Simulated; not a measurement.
# CsCdCl3, HSE06 with spin-orbit coupling: a self-consistent calculation at fixed positions

Program: an electronic-structure code (development build), plane waves with its own PAW datasets. The cell is strained, with displaced atoms. It was generated, and needn't be a real material.

## Input

Lengths are in Å, energies in eV and positions fractional. Keys for the starting density, mixing and convergence are left out.

```yaml
crystal:
  lattice:
    - [5.224723, 0.006996, 0.013161]
    - [0.006996, 5.166382, -0.008787]
    - [0.013161, -0.008787, 5.189897]
  atoms:
    - { symbol: Cs, position: [0.015655, 0.001976, 0.00199] }
    - { symbol: Cd, position: [0.443906, 0.49581, 0.52981] }
    - { symbol: Cl, position: [0.016373, 0.519267, 0.530924] }
    - { symbol: Cl, position: [0.502681, 0.98857, 0.497554] }
    - { symbol: Cl, position: [0.468966, 0.508478, 0.061998] }
kpoints:
  mp_grid: { grid: [2, 2, 2], shift: [0, 0, 0] }
magnetization:
  noncollinear: true
  spin_orbit: true
scf:
  occupations: { method: fermi_dirac, width: 0.1363 }
hamiltonian:
  pseudopotentials: { kind: paw_fr }
  xc: hse06
basis:
  ecutwfc: 420
```

## Result

The hybrid ran on the mesh above. Its free energy and density were then corrected to a 4×4×4 mesh, by adding the change that a PBE run showed between the two meshes.

- Free energy: -17178.7331 eV per cell, -3435.7466 eV per atom (its zero depends on the PAW datasets)
- Valence electrons: 50
- k-points at the start of the run: 8
- Spin: spinor wavefunctions, with every site's spin moment under 0.01 μB

Electrons near each atom are the smooth valence density's integral over a sphere (radii in Å: Cs 1.40, Cd 1.40, Cl 1.28). The spheres may overlap, only waves up to 11 Å⁻¹ are summed, and the values aren't ionic charges.

| Atom | Electrons |
|---|---|
| Cs 1 | 6.69 |
| Cd 2 | 18.78 |
| Cl 3 | 6.35 |
| Cl 4 | 6.26 |
| Cl 5 | 6.29 |

Long-wave Fourier components of the smooth valence density, as its integral over the cell times exp(-iG·r), in electrons:

| h k l | d, Å | Re | Im |
|---|---|---|---|
| 1 0 0 | 5.225 | -15.7 | -8.10 |
| 0 0 1 | 5.190 | -16.7 | 1.93 |
| 0 1 0 | 5.166 | -16.7 | 0.87 |
| 1 0 1 | 3.691 | 14.8 | 4.26 |
| 1 1 0 | 3.679 | 13.7 | 6.52 |
| 1 0 -1 | 3.673 | 13.3 | 4.33 |
| 1 -1 0 | 3.669 | 13.7 | 5.91 |
| 0 1 -1 | 3.668 | 14.6 | 1.75 |
| 0 1 1 | 3.655 | 14.7 | -2.34 |
| 1 -1 1 | 3.004 | 0.23 | -3.60 |
| 1 1 1 | 3.003 | 0.00 | -5.05 |
| 1 1 -1 | 2.999 | 1.79 | -5.68 |
| 1 -1 -1 | 2.987 | 1.09 | -4.34 |
| 2 0 0 | 2.612 | 19.5 | 7.87 |

This state isn't known to be the ground state.
